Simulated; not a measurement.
# La2Ni2O2As2, r2SCAN with spin-orbit coupling: a self-consistent calculation at fixed positions

Program: an electronic-structure code (development build), plane waves with its own PAW datasets. The cell is a known structure type with other elements put in, then strained and with its atoms displaced. It was generated, and needn't be a real material.

## Input

Lengths are in Å, energies in eV and positions fractional. Keys for the starting density, mixing and convergence are left out.

```yaml
crystal:
  lattice:
    - [4.238932, 0.021789, 0.005367]
    - [0.021789, 4.15138, -0.005846]
    - [0.010745, -0.011704, 7.951229]
  atoms:
    - { symbol: La, position: [0.248156, 0.239884, 0.155507] }
    - { symbol: La, position: [0.747247, 0.772581, 0.825218] }
    - { symbol: Ni, position: [0.781673, 0.23705, 0.509805], spin: 2, spin_axis: [0.00135, -0.00147, 1.0] }
    - { symbol: Ni, position: [0.22618, 0.795679, 0.504774], spin: 2, spin_axis: [0.00135, -0.00147, 1.0] }
    - { symbol: O, position: [0.716591, 0.262421, 0.008493] }
    - { symbol: O, position: [0.265929, 0.737359, 0.020135] }
    - { symbol: As, position: [0.237445, 0.256257, 0.625922] }
    - { symbol: As, position: [0.756837, 0.758732, 0.36939] }
kpoints:
  mp_grid: { grid: [4, 4, 3], shift: [0.5, 0.5, 0.0] }
magnetization:
  noncollinear: true
  spin_orbit: true
scf:
  occupations: { method: fermi_dirac, width: 0.0304 }
hamiltonian:
  pseudopotentials: { kind: paw_fr }
  xc: r2scan
basis:
  ecutwfc: 500
```

## Result

- Free energy: -35059.0618 eV per cell, -4382.3827 eV per atom (its zero depends on the PAW datasets)
- Energy extrapolated to zero smearing: -35059.0534 eV per cell
- Valence electrons: 100
- k-points at the start of the run: 48
- Spin: spinor wavefunctions
- Total spin moment of the cell: about (0.0, 0.0, 0.3) μB

Electrons near each atom are the smooth valence density's integral over a sphere (radii in Å: La 1.40, Ni 1.38, O 0.95, As 1.40). The spheres may overlap, only waves up to 11 Å⁻¹ are summed, and the values aren't ionic charges. The spin moments are the program's own, under a smooth weight round each atom that overlaps its neighbours', so an atom can show some of a neighbour's spin and they needn't add up to the total.

| Atom | Electrons | Spin moment (x, y, z), μB |
|---|---|---|
| La 1 | 8.27 | 0.00, 0.00, 0.00 |
| La 2 | 8.10 | 0.00, 0.00, 0.01 |
| Ni 3 | 18.07 | 0.00, 0.00, 0.09 |
| Ni 4 | 18.08 | 0.00, 0.00, 0.09 |
| O 5 | 5.67 | 0.00, 0.00, 0.00 |
| O 6 | 5.68 | 0.00, 0.00, 0.00 |
| As 7 | 14.61 | 0.00, 0.00, 0.02 |
| As 8 | 14.33 | 0.00, 0.00, 0.03 |

Long-wave Fourier components of the smooth valence density, as its integral over the cell times exp(-iG·r), in electrons:

| h k l | d, Å | Re | Im |
|---|---|---|---|
| 0 0 1 | 7.951 | -32.7 | 0.77 |
| 1 0 0 | 4.239 | 5.18 | -0.24 |
| 0 1 0 | 4.151 | 6.25 | -0.68 |
| 0 0 2 | 3.976 | 34.0 | -5.49 |
| 1 0 1 | 3.744 | -1.59 | 0.23 |
| 1 0 -1 | 3.736 | -13.9 | -0.79 |
| 0 1 -1 | 3.684 | -13.8 | 0.26 |
| 0 1 1 | 3.675 | 2.20 | 0.04 |
| 1 1 0 | 2.981 | 8.19 | -2.20 |
| 1 -1 0 | 2.950 | -6.47 | -0.75 |
| 1 0 2 | 2.904 | -22.8 | -2.19 |
| 1 0 -2 | 2.896 | 29.2 | -0.79 |
| 0 1 -2 | 2.875 | 29.9 | -2.72 |
| 0 1 2 | 2.867 | -22.3 | -0.96 |

This state isn't known to be the ground state.
